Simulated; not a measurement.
# Br2N2Hf2, r2SCAN: a self-consistent calculation at fixed positions

Program: an electronic-structure code (development build), plane waves with its own PAW datasets. The cell is disordered. It was generated, and needn't be a real material.

## Input

Lengths are in Å, energies in eV and positions fractional. Keys for the starting density, mixing and convergence are left out.

```yaml
crystal:
  lattice:
    - [6.008085, 0.228879, 0.502688]
    - [0.383692, 5.090948, -0.95224]
    - [0.188791, -0.562272, 4.389737]
  atoms:
    - { symbol: Br, position: [0.185654, 0.525202, 0.68465] }
    - { symbol: Br, position: [0.617956, 0.319808, 0.607683] }
    - { symbol: "N", position: [0.682088, 0.699306, 0.440688] }
    - { symbol: "N", position: [0.486748, 0.462925, 0.162455] }
    - { symbol: Hf, position: [0.460892, 0.931446, 0.047387] }
    - { symbol: Hf, position: [0.949697, 0.165085, 0.992455] }
kpoints:
  mp_grid: { grid: [3, 4, 4], shift: [0.0, 0.0, 0.0] }
magnetization:
  spin_polarized: false
scf:
  occupations: { method: fermi_dirac }
  lower_state_search: "off"
hamiltonian:
  pseudopotentials: { kind: paw }
  xc: r2scan
basis:
  ecutwfc: 500
```

## Result

- Free energy: -37813.5324 eV per cell, -6302.2554 eV per atom (its zero depends on the PAW datasets)
- Energy extrapolated to zero smearing: -37813.4554 eV per cell
- Valence electrons: 76
- k-points at the start of the run: 26
- Spin: not polarised

Electrons near each atom are the smooth valence density's integral over a sphere (radii in Å: Br 1.40, N 1.02, Hf 1.40). The spheres may overlap, only waves up to 11 Å⁻¹ are summed, and the values aren't ionic charges.

| Atom | Electrons |
|---|---|
| Br 1 | 6.10 |
| Br 2 | 6.17 |
| N 3 | 4.38 |
| N 4 | 4.47 |
| Hf 5 | 23.54 |
| Hf 6 | 23.51 |

Long-wave Fourier components of the smooth valence density, as its integral over the cell times exp(-iG·r), in electrons:

| h k l | d, Å | Re | Im |
|---|---|---|---|
| 1 0 0 | 5.931 | -8.74 | 3.94 |
| 0 1 0 | 4.901 | 18.2 | -10.1 |
| 0 0 1 | 4.169 | 33.3 | -3.32 |
| 1 1 0 | 4.067 | 3.03 | -21.6 |
| 0 1 -1 | 3.834 | 23.8 | -4.71 |
| 1 0 1 | 3.695 | 2.36 | 7.23 |
| 1 -1 0 | 3.543 | -10.2 | 21.5 |
| 1 -1 1 | 3.273 | -13.9 | 20.4 |
| 1 0 -1 | 3.183 | 0.48 | -11.4 |
| 1 1 -1 | 3.169 | 8.44 | -25.7 |
| 2 0 0 | 2.966 | 27.9 | 11.3 |
| 0 1 1 | 2.770 | 28.0 | -13.2 |
| 2 1 0 | 2.710 | 24.0 | 6.17 |
| 1 1 1 | 2.707 | -2.58 | -16.2 |

This state isn't known to be the ground state.
